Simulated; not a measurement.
# Sm2Pd4Ga4, PBE: a self-consistent calculation at fixed positions

Program: an electronic-structure code (development build), plane waves with its own PAW datasets. The cell is disordered. It was generated, and needn't be a real material.

## Input

Lengths are in Å, energies in eV and positions fractional. Keys for the starting density, mixing and convergence are left out.

```yaml
crystal:
  lattice:
    - [5.336231, 0.300287, -0.571278]
    - [0.646182, 5.686568, -1.245229]
    - [-0.0552, 0.660522, 6.292612]
  atoms:
    - { symbol: Sm, position: [0.671517, 0.904691, 0.649704] }
    - { symbol: Sm, position: [0.583049, 0.262266, 0.288315] }
    - { symbol: Pd, position: [0.138538, 0.407814, 0.578597] }
    - { symbol: Pd, position: [0.407374, 0.904165, 0.033456] }
    - { symbol: Pd, position: [0.560751, 0.399209, 0.828547] }
    - { symbol: Pd, position: [0.106472, 0.06486, 0.328766] }
    - { symbol: Ga, position: [0.32025, 0.686359, 0.360513] }
    - { symbol: Ga, position: [0.749221, 0.670141, 0.244113] }
    - { symbol: Ga, position: [0.202443, 0.788178, 0.707622] }
    - { symbol: Ga, position: [0.981575, 0.808462, 0.017928] }
kpoints:
  mp_grid: { grid: [4, 3, 3], shift: [0.0, 0.5, 0.0] }
magnetization:
  spin_polarized: false
scf:
  occupations: { method: fermi_dirac }
  lower_state_search: "off"
hamiltonian:
  pseudopotentials: { kind: paw }
  xc: pbe
basis:
  ecutwfc: 420
```

## Result

- Free energy: -59503.2585 eV per cell, -5950.3258 eV per atom (its zero depends on the PAW datasets)
- Energy extrapolated to zero smearing: -59502.4931 eV per cell
- Valence electrons: 156
- k-points at the start of the run: 19
- Spin: not polarised

Electrons near each atom are the smooth valence density's integral over a sphere (radii in Å: Sm 1.40, Pd 1.40, Ga 1.40). The spheres may overlap, only waves up to 11 Å⁻¹ are summed, and the values aren't ionic charges.

| Atom | Electrons |
|---|---|
| Sm 1 | 13.89 |
| Sm 2 | 13.89 |
| Pd 3 | 17.39 |
| Pd 4 | 17.62 |
| Pd 5 | 17.15 |
| Pd 6 | 17.60 |
| Ga 7 | 12.59 |
| Ga 8 | 12.37 |
| Ga 9 | 12.66 |
| Ga 10 | 12.43 |

Long-wave Fourier components of the smooth valence density, as its integral over the cell times exp(-iG·r), in electrons:

| h k l | d, Å | Re | Im |
|---|---|---|---|
| 0 0 1 | 6.263 | -8.12 | -8.60 |
| 0 1 0 | 5.729 | 8.14 | 21.7 |
| 1 0 0 | 5.260 | -12.5 | -15.2 |
| 0 1 -1 | 4.438 | 11.3 | 25.2 |
| 1 1 0 | 4.268 | 12.4 | 1.62 |
| 1 0 -1 | 4.219 | -15.0 | 16.0 |
| 0 1 1 | 4.044 | 10.4 | 2.30 |
| 1 0 1 | 3.860 | -11.0 | 7.56 |
| 1 1 -1 | 3.786 | 24.9 | -1.77 |
| 1 -1 0 | 3.573 | -0.04 | -11.5 |
| 1 1 1 | 3.314 | -11.0 | -4.42 |
| 0 0 2 | 3.131 | -16.3 | 2.59 |
| 1 -1 -1 | 3.108 | 7.81 | -18.4 |
| 1 -1 1 | 3.099 | -11.7 | -38.1 |

This state isn't known to be the ground state.
